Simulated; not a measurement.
# Ga4Co4Er4, a composed functional: a self-consistent calculation at fixed positions

Program: an electronic-structure code (development build), plane waves with its own PAW datasets. The cell is a known structure type with other elements put in, at an estimated volume. It was generated, and needn't be a real material.

## Input

Lengths are in Å, energies in eV and positions fractional. Keys for the starting density, mixing and convergence are left out.

```yaml
crystal:
  lattice:
    - [6.842094, 0.0, 0.0]
    - [0.0, 4.331464, 0.0]
    - [0.0, 0.0, 7.173505]
  atoms:
    - { symbol: Ga, position: [0.756, 0.25, 0.623] }
    - { symbol: Ga, position: [0.744, 0.75, 0.123] }
    - { symbol: Ga, position: [0.256, 0.25, 0.877] }
    - { symbol: Ga, position: [0.244, 0.75, 0.377] }
    - { symbol: Co, position: [0.142, 0.25, 0.561] }
    - { symbol: Co, position: [0.358, 0.75, 0.061] }
    - { symbol: Co, position: [0.642, 0.25, 0.939] }
    - { symbol: Co, position: [0.858, 0.75, 0.439] }
    - { symbol: Er, position: [0.021, 0.25, 0.18] }
    - { symbol: Er, position: [0.479, 0.75, 0.68] }
    - { symbol: Er, position: [0.521, 0.25, 0.32] }
    - { symbol: Er, position: [0.979, 0.75, 0.82] }
kpoints:
  mp_grid: { grid: [3, 4, 3], shift: [0.0, 0.5, 0.0] }
magnetization:
  spin_polarized: false
scf:
  occupations: { method: fermi_dirac }
  lower_state_search: "off"
hamiltonian:
  pseudopotentials: { kind: paw }
  xc:
    exchange: { pbe: { weight: 1.0, kappa: 1.052, mu: 0.125 } }
    correlation: { pbe: { weight: 1.0, beta: 0.0805 } }
basis:
  ecutwfc: 420
```

## Result

- Free energy: -83120.0907 eV per cell, -6926.6742 eV per atom (its zero depends on the PAW datasets)
- Energy extrapolated to zero smearing: -83118.9115 eV per cell
- Valence electrons: 208
- k-points at the start of the run: 8
- Spin: not polarised

Electrons near each atom are the smooth valence density's integral over a sphere (radii in Å: Ga 1.40, Co 1.39, Er 1.40). The spheres may overlap, only waves up to 11 Å⁻¹ are summed, and the values aren't ionic charges.

| Atom | Electrons |
|---|---|
| Ga 1 | 12.29 |
| Ga 2 | 12.29 |
| Ga 3 | 12.29 |
| Ga 4 | 12.29 |
| Co 5 | 16.55 |
| Co 6 | 16.55 |
| Co 7 | 16.55 |
| Co 8 | 16.55 |
| Er 9 | 20.07 |
| Er 10 | 20.07 |
| Er 11 | 20.07 |
| Er 12 | 20.07 |

Long-wave Fourier components of the smooth valence density, as its integral over the cell times exp(-iG·r), in electrons:

| h k l | d, Å | Re | Im |
|---|---|---|---|
| 1 0 1 | 4.951 | -5.24 | 0.00 |
| 1 0 -1 | 4.951 | -5.24 | 0.00 |
| 0 1 1 | 3.708 | -10.4 | 0.00 |
| 0 1 -1 | 3.708 | 10.4 | 0.00 |
| 0 0 2 | 3.587 | -0.69 | 0.00 |
| 2 0 0 | 3.421 | 10.4 | 0.00 |
| 1 1 1 | 3.260 | 7.37 | 0.00 |
| 1 1 -1 | 3.260 | 7.37 | 0.00 |
| 1 -1 1 | 3.260 | -7.37 | 0.00 |
| 1 -1 -1 | 3.260 | -7.37 | 0.00 |
| 1 0 2 | 3.177 | 3.25 | 0.00 |
| 1 0 -2 | 3.177 | -3.25 | 0.00 |
| 2 0 1 | 3.088 | 2.82 | 0.00 |
| 2 0 -1 | 3.088 | -2.82 | 0.00 |

This state isn't known to be the ground state.
